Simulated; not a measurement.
# ScV2O8K3, RPBE: a self-consistent calculation at fixed positions

Program: an electronic-structure code (development build), plane waves with its own PAW datasets. The cell is disordered. It was generated, and needn't be a real material.

## Input

Lengths are in Å, energies in eV and positions fractional. Keys for the starting density, mixing and convergence are left out.

```yaml
crystal:
  lattice:
    - [5.786198, -0.365551, 0.205338]
    - [-0.264731, 6.85527, -0.280251]
    - [-0.528706, -0.393143, 5.945894]
  atoms:
    - { symbol: Sc, position: [0.117294, 0.611834, 0.667538] }
    - { symbol: V, position: [0.331699, 0.104943, 0.200983] }
    - { symbol: V, position: [0.722755, 0.299341, 0.472992] }
    - { symbol: O, position: [0.929544, 0.112373, 0.226982] }
    - { symbol: O, position: [0.223849, 0.84463, 0.403477] }
    - { symbol: O, position: [0.672108, 0.001466, 0.070863] }
    - { symbol: O, position: [0.350719, 0.414914, 0.397373] }
    - { symbol: O, position: [0.546751, 0.415792, 0.790691] }
    - { symbol: O, position: [0.093227, 0.87007, 0.969282] }
    - { symbol: O, position: [0.009308, 0.309116, 0.06818] }
    - { symbol: O, position: [0.23246, 0.604993, 0.267431] }
    - { symbol: K, position: [0.640277, 0.840478, 0.651549] }
    - { symbol: K, position: [0.787625, 0.623122, 0.133137] }
    - { symbol: K, position: [0.164571, 0.143789, 0.697674] }
kpoints:
  mp_grid: { grid: [3, 3, 3], shift: [0.5, 0.0, 0.5] }
magnetization:
  spin_polarized: false
scf:
  occupations: { method: cold, width: 0.0914 }
  lower_state_search: "off"
hamiltonian:
  pseudopotentials: { kind: paw }
  xc: rpbe
basis:
  ecutwfc: 420
```

## Result

- Free energy: -17137.4813 eV per cell, -1224.1058 eV per atom (its zero depends on the PAW datasets)
- Energy extrapolated to zero smearing: -17137.4733 eV per cell
- Valence electrons: 112
- k-points at the start of the run: 14
- Spin: not polarised

Electrons near each atom are the smooth valence density's integral over a sphere (radii in Å: Sc 1.40, V 1.40, O 0.95, K 1.40). The spheres may overlap, only waves up to 11 Å⁻¹ are summed, and the values aren't ionic charges.

| Atom | Electrons |
|---|---|
| Sc 1 | 9.23 |
| V 2 | 11.60 |
| V 3 | 11.67 |
| O 4 | 5.37 |
| O 5 | 5.46 |
| O 6 | 5.39 |
| O 7 | 5.43 |
| O 8 | 5.41 |
| O 9 | 5.48 |
| O 10 | 5.37 |
| O 11 | 5.34 |
| K 12 | 7.87 |
| K 13 | 7.92 |
| K 14 | 7.96 |

Long-wave Fourier components of the smooth valence density, as its integral over the cell times exp(-iG·r), in electrons:

| h k l | d, Å | Re | Im |
|---|---|---|---|
| 0 1 0 | 6.789 | 2.49 | -8.64 |
| 0 0 1 | 5.940 | -5.48 | -12.9 |
| 1 0 0 | 5.760 | 5.50 | -8.26 |
| 0 1 -1 | 4.732 | 17.7 | 9.54 |
| 1 -1 0 | 4.648 | -3.79 | -7.95 |
| 1 0 -1 | 4.265 | 11.2 | 3.55 |
| 0 1 1 | 4.248 | 2.20 | -2.95 |
| 1 1 0 | 4.175 | 4.23 | 0.62 |
| 1 0 1 | 4.016 | 3.83 | 2.97 |
| 1 -1 1 | 3.707 | 7.53 | 3.46 |
| 1 -1 -1 | 3.616 | 11.2 | -5.51 |
| 1 1 -1 | 3.608 | -8.84 | -5.23 |
| 0 2 0 | 3.395 | -1.59 | -4.34 |
| 1 1 1 | 3.251 | -13.8 | -3.82 |

This state isn't known to be the ground state.
